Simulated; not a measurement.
# Sn3RuLa, r2SCAN: a self-consistent calculation at fixed positions

Program: an electronic-structure code (development build), plane waves with its own PAW datasets. The cell is a known structure type with other elements put in, then strained and with its atoms displaced. It was generated, and needn't be a real material.

## Input

Lengths are in Å, energies in eV and positions fractional. Keys for the starting density, mixing and convergence are left out.

```yaml
crystal:
  lattice:
    - [0.004202, 4.873638, -0.040705]
    - [4.918979, 0.004202, 0.051531]
    - [2.402449, 2.485637, -5.526098]
  atoms:
    - { symbol: Sn, position: [0.823471, 0.264756, 0.528421] }
    - { symbol: Sn, position: [0.210899, 0.731979, 0.49067] }
    - { symbol: Sn, position: [0.441459, 0.415671, 0.109033] }
    - { symbol: Ru, position: [0.629542, 0.669319, 0.700701] }
    - { symbol: La, position: [0.992141, 0.978815, 0.041962] }
kpoints:
  mp_grid: { grid: [4, 4, 3], shift: [0.5, 0.5, 0.5] }
magnetization:
  spin_polarized: false
scf:
  occupations: { method: fermi_dirac }
  lower_state_search: "off"
hamiltonian:
  pseudopotentials: { kind: paw }
  xc: r2scan
basis:
  ecutwfc: 500
```

## Result

- Free energy: -30272.6183 eV per cell, -6054.5237 eV per atom (its zero depends on the PAW datasets)
- Energy extrapolated to zero smearing: -30272.5843 eV per cell
- Valence electrons: 69
- k-points at the start of the run: 24
- Spin: not polarised

Electrons near each atom are the smooth valence density's integral over a sphere (radii in Å: Sn 1.40, Ru 1.40, La 1.40). The spheres may overlap, only waves up to 11 Å⁻¹ are summed, and the values aren't ionic charges.

| Atom | Electrons |
|---|---|
| Sn 1 | 12.32 |
| Sn 2 | 12.32 |
| Sn 3 | 12.53 |
| Ru 4 | 15.37 |
| La 5 | 8.11 |

Long-wave Fourier components of the smooth valence density, as its integral over the cell times exp(-iG·r), in electrons:

| h k l | d, Å | Re | Im |
|---|---|---|---|
| 0 0 1 | 5.530 | -10.8 | 5.10 |
| 0 1 0 | 4.530 | -11.1 | 6.64 |
| 1 0 1 | 4.487 | -19.4 | -7.63 |
| 0 1 1 | 4.459 | -8.11 | -8.70 |
| 1 0 0 | 4.432 | -4.87 | 4.92 |
| 1 1 1 | 3.465 | 9.55 | 3.95 |
| 1 -1 0 | 3.458 | 6.85 | 2.88 |
| 0 1 -1 | 2.980 | 9.93 | -4.16 |
| 1 -1 1 | 2.968 | 18.7 | -1.85 |
| 1 0 2 | 2.964 | 17.1 | 1.13 |
| 1 1 0 | 2.940 | 20.1 | -3.52 |
| 1 1 2 | 2.932 | 19.7 | 1.47 |
| 0 1 2 | 2.920 | 1.33 | 0.98 |
| 1 0 -1 | 2.917 | 4.43 | -1.51 |

This state isn't known to be the ground state.
